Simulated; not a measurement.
# SbO6Ba2, a composed functional: a self-consistent calculation at fixed positions

Program: an electronic-structure code (development build), plane waves with its own PAW datasets. The cell is a crystal's, with a point defect. It was generated, and needn't be a real material.

## Input

Lengths are in Å, energies in eV and positions fractional. Keys for the starting density, mixing and convergence are left out.

```yaml
crystal:
  lattice:
    - [0.012278, 4.321236, 4.205233]
    - [4.374409, -0.013276, 4.230787]
    - [4.354821, 4.327203, 0.006312]
  atoms:
    - { symbol: Sb, position: [0.011303, 0.999318, 0.995194] }
    - { symbol: O, position: [0.761409, 0.22, 0.253144] }
    - { symbol: O, position: [0.21747, 0.76616, 0.249] }
    - { symbol: O, position: [0.228087, 0.753795, 0.763933] }
    - { symbol: O, position: [0.758828, 0.225663, 0.776474] }
    - { symbol: O, position: [0.234938, 0.230452, 0.762499] }
    - { symbol: O, position: [0.76291, 0.769547, 0.238182] }
    - { symbol: Ba, position: [0.248804, 0.238167, 0.270488] }
    - { symbol: Ba, position: [0.751118, 0.757189, 0.754077] }
kpoints:
  mp_grid: { grid: [4, 4, 4], shift: [0.0, 0.5, 0.0] }
magnetization:
  spin_polarized: false
scf:
  occupations: { method: gaussian, width: 0.0265 }
  lower_state_search: "off"
hamiltonian:
  pseudopotentials: { kind: paw }
  xc: { exchange: r2scan, correlation: pbe }
basis:
  ecutwfc: 500
```

## Result

- Free energy: -21836.4091 eV per cell, -2426.2677 eV per atom (its zero depends on the PAW datasets)
- Energy extrapolated to zero smearing: -21836.4052 eV per cell
- Valence electrons: 71
- k-points at the start of the run: 32
- Spin: not polarised

Electrons near each atom are the smooth valence density's integral over a sphere (radii in Å: Sb 1.40, O 0.95, Ba 1.40). The spheres may overlap, only waves up to 11 Å⁻¹ are summed, and the values aren't ionic charges.

| Atom | Electrons |
|---|---|
| Sb 1 | 13.81 |
| O 2 | 5.52 |
| O 3 | 5.57 |
| O 4 | 5.53 |
| O 5 | 5.54 |
| O 6 | 5.62 |
| O 7 | 5.53 |
| Ba 8 | 7.29 |
| Ba 9 | 7.30 |

Long-wave Fourier components of the smooth valence density, as its integral over the cell times exp(-iG·r), in electrons:

| h k l | d, Å | Re | Im |
|---|---|---|---|
| 0 1 0 | 4.988 | 16.3 | 0.17 |
| 1 1 1 | 4.967 | 14.2 | -0.39 |
| 0 0 1 | 4.958 | 13.1 | 0.35 |
| 1 0 0 | 4.948 | 15.2 | -0.72 |
| 0 1 1 | 4.358 | 10.6 | 0.18 |
| 1 0 1 | 4.331 | 10.7 | 0.30 |
| 1 1 0 | 4.215 | 10.7 | 1.33 |
| 1 -1 0 | 3.075 | 7.43 | -0.71 |
| 1 1 2 | 3.070 | 7.03 | -0.55 |
| 1 2 1 | 3.041 | 7.25 | -1.54 |
| 0 1 -1 | 3.027 | 6.97 | 0.67 |
| 1 0 -1 | 3.019 | 6.76 | 0.17 |
| 2 1 1 | 3.014 | 7.02 | -1.46 |
| 0 2 1 | 2.626 | 8.20 | 0.04 |

This state isn't known to be the ground state.
